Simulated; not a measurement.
# PCe, r2SCAN with spin-orbit coupling: a self-consistent calculation at fixed positions

Program: an electronic-structure code (development build), plane waves with its own PAW datasets. The cell is a known structure type with other elements put in, then strained and with its atoms displaced. It was generated, and needn't be a real material.

## Input

Lengths are in Å, energies in eV and positions fractional. Keys for the starting density, mixing and convergence are left out.

```yaml
crystal:
  lattice:
    - [0.057961, 2.838285, 2.856769]
    - [2.852655, 0.034866, 2.879865]
    - [2.896416, 2.905142, -0.008896]
  atoms:
    - { symbol: P, position: [0.532359, 0.496762, 0.487028] }
    - { symbol: Ce, position: [0.004972, 0.009271, 0.986039], spin: 1, spin_axis: [-0.75134, -0.07973, 0.65508] }
kpoints:
  mp_grid: { grid: [6, 6, 5], shift: [0.5, 0.0, 0.0] }
magnetization:
  noncollinear: true
  spin_orbit: true
scf:
  occupations: { method: fermi_dirac }
hamiltonian:
  pseudopotentials: { kind: paw_fr }
  xc: r2scan
basis:
  ecutwfc: 500
```

## Result

- Free energy: -7337.4126 eV per cell, -3668.7063 eV per atom (its zero depends on the PAW datasets)
- Energy extrapolated to zero smearing: -7337.3726 eV per cell
- Valence electrons: 17
- k-points at the start of the run: 180
- Spin: spinor wavefunctions
- Total spin moment of the cell: about (-0.5, -0.1, 0.5) μB

Electrons near each atom are the smooth valence density's integral over a sphere (radii in Å: P 1.39, Ce 1.40). The spheres may overlap, only waves up to 11 Å⁻¹ are summed, and the values aren't ionic charges. The spin moments are the program's own, under a smooth weight round each atom that overlaps its neighbours', so an atom can show some of a neighbour's spin and they needn't add up to the total.

| Atom | Electrons | Spin moment (x, y, z), μB |
|---|---|---|
| P 1 | 4.74 | 0.01, 0.00, -0.01 |
| Ce 2 | 9.36 | -0.46, -0.05, 0.40 |

Long-wave Fourier components of the smooth valence density, as the integral over the cell of the density times exp(-iG·r), in electrons:

| h k l | d, Å | Re | Im |
|---|---|---|---|
| 0 0 1 | 3.345 | 3.06 | 0.28 |
| 1 1 1 | 3.332 | 3.07 | 0.23 |
| 0 1 0 | 3.277 | 2.99 | -0.35 |
| 1 0 0 | 3.242 | 3.01 | 0.29 |
| 1 1 0 | 2.873 | 5.83 | -0.69 |
| 1 0 1 | 2.853 | 5.77 | 0.02 |
| 0 1 1 | 2.844 | 5.74 | 0.29 |
| 1 1 2 | 2.051 | 2.02 | 0.14 |
| 0 1 -1 | 2.036 | 1.94 | -0.25 |
| 1 2 1 | 2.026 | 1.91 | -0.12 |
| 1 0 -1 | 2.016 | 1.84 | -0.27 |
| 2 1 1 | 2.013 | 1.83 | -0.15 |
| 1 -1 0 | 1.979 | 1.67 | -0.02 |
| 1 0 2 | 1.743 | 0.70 | 0.09 |

This state isn't known to be the ground state. An open f shell has many self-consistent states, and a run often ends in a higher one.
